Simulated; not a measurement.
# F6PdZn, PBEsol with spin-orbit coupling: a self-consistent calculation at fixed positions

Program: an electronic-structure code (development build), plane waves with its own PAW datasets. The cell matches entry 1537400 of the Crystallography Open Database, at 0.984 times its volume per atom.

## Input

Lengths are in Å, energies in eV and positions fractional. Keys for the starting density, mixing and convergence are left out.

```yaml
crystal:
  lattice:
    - [2.461776, 4.263915, 0.0]
    - [-2.461776, 4.263915, 0.0]
    - [0.0, -2.84261, 4.538948]
  atoms:
    - { symbol: F, position: [0.244, 0.624, 0.775] }
    - { symbol: F, position: [0.907, 0.244, 0.775] }
    - { symbol: F, position: [0.624, 0.907, 0.775] }
    - { symbol: F, position: [0.756, 0.376, 0.225] }
    - { symbol: F, position: [0.093, 0.756, 0.225] }
    - { symbol: F, position: [0.376, 0.093, 0.225] }
    - { symbol: Pd, position: [0.0, 0.0, 0.0], spin: 1, spin_axis: [0.0, -0.53077, 0.84751] }
    - { symbol: Zn, position: [0.5, 0.5, 0.5] }
kpoints:
  mp_grid: { grid: [5, 5, 4], shift: [0.5, 0.5, 0.0] }
magnetization:
  noncollinear: true
  spin_orbit: true
scf:
  occupations: { method: fermi_dirac }
hamiltonian:
  pseudopotentials: { kind: paw_fr }
  xc: pbesol
basis:
  ecutwfc: 420
```

## Result

- Free energy: -14988.4146 eV per cell, -1873.5518 eV per atom (its zero depends on the PAW datasets)
- Energy extrapolated to zero smearing: -14988.4146 eV per cell
- Valence electrons: 72
- k-points at the start of the run: 51
- Spin: spinor wavefunctions, with every site's spin moment under 0.01 μB

Electrons near each atom are the smooth valence density's integral over a sphere (radii in Å: F 0.96, Pd 1.40, Zn 1.40). The spheres may overlap, only waves up to 11 Å⁻¹ are summed, and the values aren't ionic charges.

| Atom | Electrons |
|---|---|
| F 1 | 6.74 |
| F 2 | 6.74 |
| F 3 | 6.74 |
| F 4 | 6.74 |
| F 5 | 6.74 |
| F 6 | 6.74 |
| Pd 7 | 19.00 |
| Zn 8 | 11.36 |

Long-wave Fourier components of the smooth valence density, as its integral over the cell times exp(-iG·r), in electrons:

| h k l | d, Å | Re | Im |
|---|---|---|---|
| 0 0 1 | 4.539 | 10.4 | 0.00 |
| 0 1 0 | 4.069 | 6.07 | 0.00 |
| 1 0 0 | 4.069 | 6.07 | 0.00 |
| 1 1 -1 | 4.069 | 6.07 | 0.00 |
| 0 1 -1 | 3.614 | 25.0 | 0.00 |
| 1 0 -1 | 3.614 | 25.0 | 0.00 |
| 1 1 0 | 3.614 | 25.0 | 0.00 |
| 0 1 1 | 2.660 | 15.7 | 0.00 |
| 1 0 1 | 2.660 | 15.7 | 0.00 |
| 1 1 -2 | 2.660 | 15.7 | 0.00 |
| 1 -1 0 | 2.462 | 3.11 | 0.00 |
| 1 2 -1 | 2.462 | 3.11 | 0.00 |
| 2 1 -1 | 2.462 | 3.11 | 0.00 |
| 0 1 -2 | 2.295 | 0.94 | 0.00 |

This state isn't known to be the ground state.
